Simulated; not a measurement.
# Li6Ho2Pb4, r2SCAN: a self-consistent calculation at fixed positions

Program: an electronic-structure code (development build), plane waves with its own PAW datasets. The cell is a known structure type with other elements put in, at an estimated volume. It was generated, and needn't be a real material.

## Input

Lengths are in Å, energies in eV and positions fractional. Keys for the starting density, mixing and convergence are left out.

```yaml
crystal:
  lattice:
    - [0.0, 8.07415544, 0.0]
    - [-2.3308084, 4.03707772, 7.42521421]
    - [2.3308084, 4.03707772, 7.42521421]
  atoms:
    - { symbol: Li, position: [0.01285, 0.32055, 0.32045] }
    - { symbol: Li, position: [0.51285, 0.82055, 0.82045] }
    - { symbol: Li, position: [0.48715, 0.17945, 0.17955] }
    - { symbol: Li, position: [0.98715, 0.67945, 0.67955] }
    - { symbol: Li, position: [0.25, 0.75, 0.75] }
    - { symbol: Li, position: [0.75, 0.25, 0.25] }
    - { symbol: Ho, position: [0.0, 0.0, 0.0], spin: 4.0 }
    - { symbol: Ho, position: [0.5, 0.5, 0.5], spin: 4.0 }
    - { symbol: Pb, position: [0.20804, 0.12536, 0.12526] }
    - { symbol: Pb, position: [0.70804, 0.62536, 0.62526] }
    - { symbol: Pb, position: [0.29196, 0.37464, 0.37474] }
    - { symbol: Pb, position: [0.79196, 0.87464, 0.87474] }
kpoints:
  mp_grid: { grid: [3, 4, 4], shift: [0.5, 0.5, 0.5] }
magnetization:
  spin_polarized: true
scf:
  occupations: { method: methfessel_paxton, width: 0.014 }
hamiltonian:
  pseudopotentials: { kind: paw }
  xc: r2scan
basis:
  ecutwfc: 500
```

## Result

- Free energy: -71583.4892 eV per cell, -5965.2908 eV per atom (its zero depends on the PAW datasets)
- Energy extrapolated to zero smearing: -71583.4892 eV per cell
- Valence electrons: 116
- k-points at the start of the run: 24
- Spin: collinear
- Total spin moment of the cell: about 7.6 μB

Electrons near each atom are the smooth valence density's integral over a sphere (radii in Å: Li 1.40, Ho 1.40, Pb 1.40). The spheres may overlap, only waves up to 11 Å⁻¹ are summed, and the values aren't ionic charges. The spin moments are the program's own, from other spheres that don't overlap.

| Atom | Electrons | Spin moment, μB |
|---|---|---|
| Li 1 | 2.72 | -0.01 |
| Li 2 | 2.72 | -0.01 |
| Li 3 | 2.72 | -0.01 |
| Li 4 | 2.72 | -0.01 |
| Li 5 | 2.53 | -0.01 |
| Li 6 | 2.53 | -0.01 |
| Ho 7 | 18.70 | 3.76 |
| Ho 8 | 18.70 | 3.76 |
| Pb 9 | 12.15 | 0.00 |
| Pb 10 | 12.15 | 0.00 |
| Pb 11 | 12.15 | 0.00 |
| Pb 12 | 12.15 | 0.00 |

Long-wave Fourier components of the smooth valence density, as its integral over the cell times exp(-iG·r), in electrons:

| h k l | d, Å | Re | Im |
|---|---|---|---|
| 0 1 1 | 7.425 | 25.9 | 0.00 |
| 1 1 0 | 4.037 | 12.2 | 0.00 |
| 1 0 1 | 4.037 | 12.3 | 0.00 |
| 2 1 1 | 4.037 | 12.3 | 0.00 |
| 0 2 2 | 3.713 | -3.76 | 0.00 |
| 1 0 -1 | 3.547 | 53.3 | 0.00 |
| 1 1 2 | 3.547 | 3.29 | 0.00 |
| 1 2 1 | 3.547 | 3.30 | 0.00 |
| 1 -1 0 | 3.547 | 53.3 | 0.00 |
| 2 0 0 | 3.547 | 3.26 | 0.00 |
| 2 2 2 | 3.547 | 53.3 | 0.00 |
| 1 2 3 | 2.733 | 36.9 | 0.00 |
| 1 -1 -2 | 2.733 | 48.5 | 0.00 |
| 1 3 2 | 2.733 | 36.9 | 0.00 |

This state isn't known to be the ground state. An open f shell has many self-consistent states, and a run often ends in a higher one.
